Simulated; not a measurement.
# HgSe, r2SCAN: a self-consistent calculation at fixed positions

Program: an electronic-structure code (development build), plane waves with its own PAW datasets. The cell is a known structure type with other elements put in, at an estimated volume. It was generated, and needn't be a real material.

## Input

Lengths are in Å, energies in eV and positions fractional. Keys for the starting density, mixing and convergence are left out.

```yaml
crystal:
  lattice:
    - [0.0, 3.050102, 3.050102]
    - [3.050102, 0.0, 3.050102]
    - [3.050102, 3.050102, 0.0]
  atoms:
    - { symbol: Hg, position: [0.0, 0.0, 0.0] }
    - { symbol: Se, position: [0.25, 0.25, 0.25] }
kpoints:
  mp_grid: { grid: [5, 5, 5], shift: [0.0, 0.0, 0.0] }
magnetization:
  spin_polarized: false
scf:
  occupations: { method: fermi_dirac }
  lower_state_search: "off"
hamiltonian:
  pseudopotentials: { kind: paw }
  xc: r2scan
basis:
  ecutwfc: 500
```

## Result

- Free energy: -19306.4262 eV per cell, -9653.2131 eV per atom (its zero depends on the PAW datasets)
- Energy extrapolated to zero smearing: -19306.4240 eV per cell
- Valence electrons: 36
- k-points at the start of the run: 10
- Spin: not polarised

Electrons near each atom are the smooth valence density's integral over a sphere (radii in Å: Hg 1.40, Se 1.40). The spheres may overlap, only waves up to 11 Å⁻¹ are summed, and the values aren't ionic charges.

| Atom | Electrons |
|---|---|
| Hg 1 | 18.63 |
| Se 2 | 15.05 |

Long-wave Fourier components of the smooth valence density, as its integral over the cell times exp(-iG·r), in electrons:

| h k l | d, Å | Re | Im |
|---|---|---|---|
| 0 0 1 | 3.522 | 14.0 | -11.9 |
| 0 1 0 | 3.522 | 14.0 | -11.9 |
| 1 0 0 | 3.522 | 14.0 | -11.9 |
| 1 1 1 | 3.522 | 14.0 | 11.9 |
| 0 1 1 | 3.050 | 1.67 | 0.00 |
| 1 0 1 | 3.050 | 1.67 | 0.00 |
| 1 1 0 | 3.050 | 1.67 | 0.00 |
| 0 1 -1 | 2.157 | 17.1 | 0.00 |
| 1 0 -1 | 2.157 | 17.1 | 0.00 |
| 1 1 2 | 2.157 | 17.1 | 0.00 |
| 1 2 1 | 2.157 | 17.1 | 0.00 |
| 1 -1 0 | 2.157 | 17.1 | 0.00 |
| 2 1 1 | 2.157 | 17.1 | 0.00 |
| 0 1 2 | 1.839 | 6.74 | 7.10 |

This state isn't known to be the ground state.
